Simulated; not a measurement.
# CdCrPb6, a composed functional: a self-consistent calculation at fixed positions

Program: an electronic-structure code (development build), plane waves with its own PAW datasets. The cell is a known structure type with other elements put in, at an estimated volume. It was generated, and needn't be a real material.

## Input

Lengths are in Å, energies in eV and positions fractional. Keys for the starting density, mixing and convergence are left out.

```yaml
crystal:
  lattice:
    - [3.382279, 5.858278, 0.0]
    - [-3.382279, 5.858278, 0.0]
    - [0.0, -3.905518, 6.174527]
  atoms:
    - { symbol: Cd, position: [0.5, 0.5, 0.5] }
    - { symbol: Cr, position: [0.0, 0.0, 0.0] }
    - { symbol: Pb, position: [0.22, 0.63, 0.775] }
    - { symbol: Pb, position: [0.925, 0.22, 0.775] }
    - { symbol: Pb, position: [0.63, 0.925, 0.775] }
    - { symbol: Pb, position: [0.78, 0.37, 0.225] }
    - { symbol: Pb, position: [0.075, 0.78, 0.225] }
    - { symbol: Pb, position: [0.37, 0.075, 0.225] }
kpoints:
  mp_grid: { grid: [3, 3, 3], shift: [0.0, 0.0, 0.0] }
magnetization:
  spin_polarized: false
scf:
  occupations: { method: fermi_dirac }
  lower_state_search: "off"
hamiltonian:
  pseudopotentials: { kind: paw }
  xc: { exchange: r2scan, correlation: pbesol }
basis:
  ecutwfc: 500
```

## Result

- Free energy: -83271.0608 eV per cell, -10408.8826 eV per atom (its zero depends on the PAW datasets)
- Energy extrapolated to zero smearing: -83270.9815 eV per cell
- Valence electrons: 118
- k-points at the start of the run: 6
- Spin: not polarised

Electrons near each atom are the smooth valence density's integral over a sphere (radii in Å: Cd 1.40, Cr 1.40, Pb 1.40). The spheres may overlap, only waves up to 11 Å⁻¹ are summed, and the values aren't ionic charges.

| Atom | Electrons |
|---|---|
| Cd 1 | 18.81 |
| Cr 2 | 14.32 |
| Pb 3 | 12.09 |
| Pb 4 | 12.09 |
| Pb 5 | 12.09 |
| Pb 6 | 12.09 |
| Pb 7 | 12.09 |
| Pb 8 | 12.09 |

Long-wave Fourier components of the smooth valence density, as its integral over the cell times exp(-iG·r), in electrons:

| h k l | d, Å | Re | Im |
|---|---|---|---|
| 0 0 1 | 6.175 | 5.72 | 0.00 |
| 1 0 0 | 5.586 | 3.81 | 0.00 |
| 0 1 0 | 5.586 | 3.81 | 0.00 |
| 1 1 -1 | 5.586 | 3.81 | 0.00 |
| 1 0 -1 | 4.951 | 34.7 | 0.00 |
| 0 1 -1 | 4.951 | 34.7 | 0.00 |
| 1 1 0 | 4.951 | 34.7 | 0.00 |
| 1 0 1 | 3.633 | 23.4 | 0.00 |
| 0 1 1 | 3.633 | 23.4 | 0.00 |
| 1 1 -2 | 3.633 | 23.4 | 0.00 |
| 1 -1 0 | 3.382 | 1.24 | 0.00 |
| 2 1 -1 | 3.382 | 1.24 | 0.00 |
| 1 2 -1 | 3.382 | 1.24 | 0.00 |
| 1 0 -2 | 3.131 | -8.78 | 0.00 |

This state isn't known to be the ground state.
